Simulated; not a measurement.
# PbMg2, PBE: a self-consistent calculation at fixed positions

Program: an electronic-structure code (development build), plane waves with its own PAW datasets. The cell matches entry 8101623 of the Crystallography Open Database, at 1.012 times its volume per atom.

## Input

Lengths are in Å, energies in eV and positions fractional. Keys for the starting density, mixing and convergence are left out.

```yaml
crystal:
  lattice:
    - [0.0, 3.420934, 3.420934]
    - [3.420934, 0.0, 3.420934]
    - [3.420934, 3.420934, 0.0]
  atoms:
    - { symbol: Pb, position: [0.0, 0.0, 0.0] }
    - { symbol: Mg, position: [0.25, 0.25, 0.25] }
    - { symbol: Mg, position: [0.75, 0.75, 0.75] }
kpoints:
  mp_grid: { grid: [5, 5, 5], shift: [0.0, 0.0, 0.0] }
magnetization:
  spin_polarized: false
scf:
  occupations: { method: fermi_dirac }
  lower_state_search: "off"
hamiltonian:
  pseudopotentials: { kind: paw }
  xc: pbe
basis:
  ecutwfc: 420
```

## Result

- Free energy: -15754.1121 eV per cell, -5251.3707 eV per atom (its zero depends on the PAW datasets)
- Energy extrapolated to zero smearing: -15754.1000 eV per cell
- Valence electrons: 34
- k-points at the start of the run: 10
- Spin: not polarised

Electrons near each atom are the smooth valence density's integral over a sphere (radii in Å: Pb 1.40, Mg 1.40). The spheres may overlap, only waves up to 11 Å⁻¹ are summed, and the values aren't ionic charges.

| Atom | Electrons |
|---|---|
| Pb 1 | 12.25 |
| Mg 2 | 8.84 |
| Mg 3 | 8.84 |

Long-wave Fourier components of the smooth valence density, as its integral over the cell times exp(-iG·r), in electrons:

| h k l | d, Å | Re | Im |
|---|---|---|---|
| 0 0 1 | 3.950 | 9.60 | 0.00 |
| 0 1 0 | 3.950 | 9.60 | 0.00 |
| 1 0 0 | 3.950 | 9.60 | 0.00 |
| 1 1 1 | 3.950 | 9.60 | 0.00 |
| 0 1 1 | 3.421 | -6.34 | 0.00 |
| 1 0 1 | 3.421 | -6.34 | 0.00 |
| 1 1 0 | 3.421 | -6.34 | 0.00 |
| 0 1 -1 | 2.419 | 18.4 | 0.00 |
| 1 0 -1 | 2.419 | 18.4 | 0.00 |
| 1 1 2 | 2.419 | 18.4 | 0.00 |
| 1 2 1 | 2.419 | 18.4 | 0.00 |
| 1 -1 0 | 2.419 | 18.4 | 0.00 |
| 2 1 1 | 2.419 | 18.4 | 0.00 |
| 0 1 2 | 2.063 | 4.35 | 0.00 |

This state isn't known to be the ground state.
